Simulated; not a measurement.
# Cd6Tm2, PBEsol: a self-consistent calculation at fixed positions

Program: an electronic-structure code (development build), plane waves with its own PAW datasets. The cell is strained, with displaced atoms. It was generated, and needn't be a real material.

## Input

Lengths are in Å, energies in eV and positions fractional. Keys for the starting density, mixing and convergence are left out.

```yaml
crystal:
  lattice:
    - [3.455248, 5.188413, 0.016955]
    - [3.513327, -5.227269, -0.026121]
    - [0.006188, -0.019455, -4.691655]
  atoms:
    - { symbol: Cd, position: [0.77351, 0.170029, 0.744597] }
    - { symbol: Cd, position: [0.184992, 0.841967, 0.283132] }
    - { symbol: Cd, position: [0.287542, 0.116471, 0.774023] }
    - { symbol: Cd, position: [0.675971, 0.885486, 0.281454] }
    - { symbol: Cd, position: [0.100381, 0.28522, 0.25387] }
    - { symbol: Cd, position: [0.877673, 0.7014, 0.817239] }
    - { symbol: Tm, position: [0.398697, 0.655387, 0.719856] }
    - { symbol: Tm, position: [0.654206, 0.3467, 0.225808] }
kpoints:
  mp_grid: { grid: [3, 3, 4], shift: [0.0, 0.5, 0.5] }
magnetization:
  spin_polarized: false
scf:
  occupations: { method: gaussian, width: 0.0226 }
  lower_state_search: "off"
hamiltonian:
  pseudopotentials: { kind: paw }
  xc: pbesol
basis:
  ecutwfc: 420
```

## Result

- Free energy: -74695.5178 eV per cell, -9336.9397 eV per atom (its zero depends on the PAW datasets)
- Energy extrapolated to zero smearing: -74695.5130 eV per cell
- Valence electrons: 166
- k-points at the start of the run: 18
- Spin: not polarised

Electrons near each atom are the smooth valence density's integral over a sphere (radii in Å: Cd 1.40, Tm 1.40). The spheres may overlap, only waves up to 11 Å⁻¹ are summed, and the values aren't ionic charges.

| Atom | Electrons |
|---|---|
| Cd 1 | 18.95 |
| Cd 2 | 18.88 |
| Cd 3 | 18.92 |
| Cd 4 | 18.98 |
| Cd 5 | 18.85 |
| Cd 6 | 18.89 |
| Tm 7 | 20.98 |
| Tm 8 | 21.03 |

Long-wave Fourier components of the smooth valence density, as its integral over the cell times exp(-iG·r), in electrons:

| h k l | d, Å | Re | Im |
|---|---|---|---|
| 0 1 0 | 5.822 | 12.6 | -1.10 |
| 1 0 0 | 5.762 | -3.25 | 6.44 |
| 1 -1 0 | 5.207 | -3.99 | -0.77 |
| 0 0 1 | 4.691 | 0.96 | -1.12 |
| 0 1 1 | 3.665 | -14.9 | -5.73 |
| 1 0 -1 | 3.642 | -0.36 | 13.0 |
| 0 1 -1 | 3.641 | 6.88 | -2.90 |
| 1 0 1 | 3.634 | 9.92 | -0.63 |
| 1 -1 -1 | 3.500 | 5.25 | -18.9 |
| 1 1 0 | 3.484 | 11.6 | -8.70 |
| 1 -1 1 | 3.471 | 3.15 | -8.94 |
| 1 -2 0 | 3.121 | 0.15 | -6.54 |
| 2 -1 0 | 3.094 | 0.39 | -19.9 |
| 0 2 0 | 2.911 | -43.2 | -0.88 |

This state isn't known to be the ground state.
